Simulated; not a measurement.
# C31Be, r2SCAN: a self-consistent calculation at fixed positions

Program: an electronic-structure code (development build), plane waves with its own PAW datasets. The cell is a crystal's, with a point defect. It was generated, and needn't be a real material.

## Input

Lengths are in Å, energies in eV and positions fractional. Keys for the starting density, mixing and convergence are left out.

```yaml
crystal:
  lattice:
    - [-3.53998569, 3.53998569, 3.53998569]
    - [3.53998569, -3.53998569, 3.53998569]
    - [3.53998569, 3.53998569, -3.53998569]
  atoms:
    - { symbol: C, position: [0.0, 0.0, 0.005224633] }
    - { symbol: C, position: [0.0, 0.255224633, 0.75] }
    - { symbol: C, position: [0.0, 0.5, 0.5] }
    - { symbol: C, position: [0.0, 0.75, 0.25] }
    - { symbol: C, position: [0.255224633, 0.0, 0.75] }
    - { symbol: C, position: [0.25, 0.25, 0.5] }
    - { symbol: C, position: [0.25, 0.5, 0.25] }
    - { symbol: C, position: [0.25, 0.75, 0.0] }
    - { symbol: C, position: [0.5, 0.0, 0.5] }
    - { symbol: C, position: [0.5, 0.25, 0.25] }
    - { symbol: C, position: [0.5, 0.5, 0.0] }
    - { symbol: C, position: [0.5, 0.75, 0.75] }
    - { symbol: C, position: [0.75, 0.0, 0.25] }
    - { symbol: C, position: [0.75, 0.25, 0.0] }
    - { symbol: C, position: [0.75, 0.5, 0.75] }
    - { symbol: C, position: [0.744775367, 0.744775367, 0.494775367] }
    - { symbol: C, position: [0.25, 0.25, 0.25] }
    - { symbol: C, position: [0.25, 0.5, 0.0] }
    - { symbol: C, position: [0.25, 0.75, 0.75] }
    - { symbol: C, position: [0.25, 0.0, 0.5] }
    - { symbol: C, position: [0.5, 0.25, 0.0] }
    - { symbol: C, position: [0.5, 0.5, 0.75] }
    - { symbol: C, position: [0.5, 0.75, 0.5] }
    - { symbol: C, position: [0.5, 0.0, 0.25] }
    - { symbol: C, position: [0.75, 0.25, 0.75] }
    - { symbol: C, position: [0.75, 0.5, 0.5] }
    - { symbol: C, position: [0.75, 0.75, 0.25] }
    - { symbol: C, position: [0.75, 0.0, 0.0] }
    - { symbol: C, position: [0.0, 0.25, 0.5] }
    - { symbol: C, position: [0.0, 0.5, 0.25] }
    - { symbol: C, position: [0.0, 0.75, 0.0] }
    - { symbol: Be, position: [0.0, 0.0, 0.75], spin: 2.0 }
kpoints:
  mp_grid: { grid: [4, 4, 4], shift: [0.0, 0.0, 0.0] }
magnetization:
  spin_polarized: true
scf:
  occupations: { method: fermi_dirac, width: 0.0465 }
hamiltonian:
  pseudopotentials: { kind: paw }
  xc: r2scan
basis:
  ecutwfc: 500
```

## Result

- Free energy: -7885.5100 eV per cell, -246.4222 eV per atom (its zero depends on the PAW datasets)
- Energy extrapolated to zero smearing: -7885.4953 eV per cell
- Valence electrons: 126
- k-points at the start of the run: 8
- Spin: collinear, with every site's spin moment under 0.01 μB

Electrons near each atom are the smooth valence density's integral over a sphere (radii in Å: C 1.06, Be 1.31). The spheres may overlap, only waves up to 11 Å⁻¹ are summed, and the values aren't ionic charges.

| Atom | Electrons |
|---|---|
| C 1 | 4.73 |
| C 2 | 4.73 |
| C 3 | 4.77 |
| C 4 | 4.77 |
| C 5 | 4.73 |
| C 6 | 4.77 |
| C 7 | 4.77 |
| C 8 | 4.77 |
| C 9 | 4.77 |
| C 10 | 4.77 |
| C 11 | 4.77 |
| C 12 | 4.77 |
| C 13 | 4.77 |
| C 14 | 4.77 |
| C 15 | 4.77 |
| C 16 | 4.73 |
| C 17 | 4.78 |
| C 18 | 4.78 |
| C 19 | 4.78 |
| C 20 | 4.78 |
| C 21 | 4.78 |
| C 22 | 4.78 |
| C 23 | 4.78 |
| C 24 | 4.78 |
| C 25 | 4.78 |
| C 26 | 4.78 |
| C 27 | 4.78 |
| C 28 | 4.78 |
| C 29 | 4.78 |
| C 30 | 4.78 |
| C 31 | 4.78 |
| Be 32 | 5.15 |

Long-wave Fourier components of the smooth valence density, as its integral over the cell times exp(-iG·r), in electrons:

| h k l | d, Å | Re | Im |
|---|---|---|---|
| 0 0 1 | 5.006 | 0.00 | -1.88 |
| 0 1 0 | 5.006 | -1.88 | 0.00 |
| 0 1 -1 | 5.006 | 0.00 | 1.88 |
| 1 0 0 | 5.006 | -1.88 | 0.00 |
| 1 0 -1 | 5.006 | 0.00 | 1.88 |
| 1 -1 0 | 5.006 | -1.88 | 0.00 |
| 1 1 -1 | 3.540 | 0.00 | 1.91 |
| 1 -1 1 | 3.540 | 0.00 | -1.91 |
| 1 -1 -1 | 3.540 | 0.00 | 1.91 |
| 0 1 1 | 2.890 | 0.22 | -1.56 |
| 0 1 -2 | 2.890 | 1.56 | 0.22 |
| 0 2 -1 | 2.890 | 0.22 | 1.56 |
| 1 0 1 | 2.890 | 0.22 | -1.56 |
| 1 0 -2 | 2.890 | 1.56 | 0.22 |

This state isn't known to be the ground state.
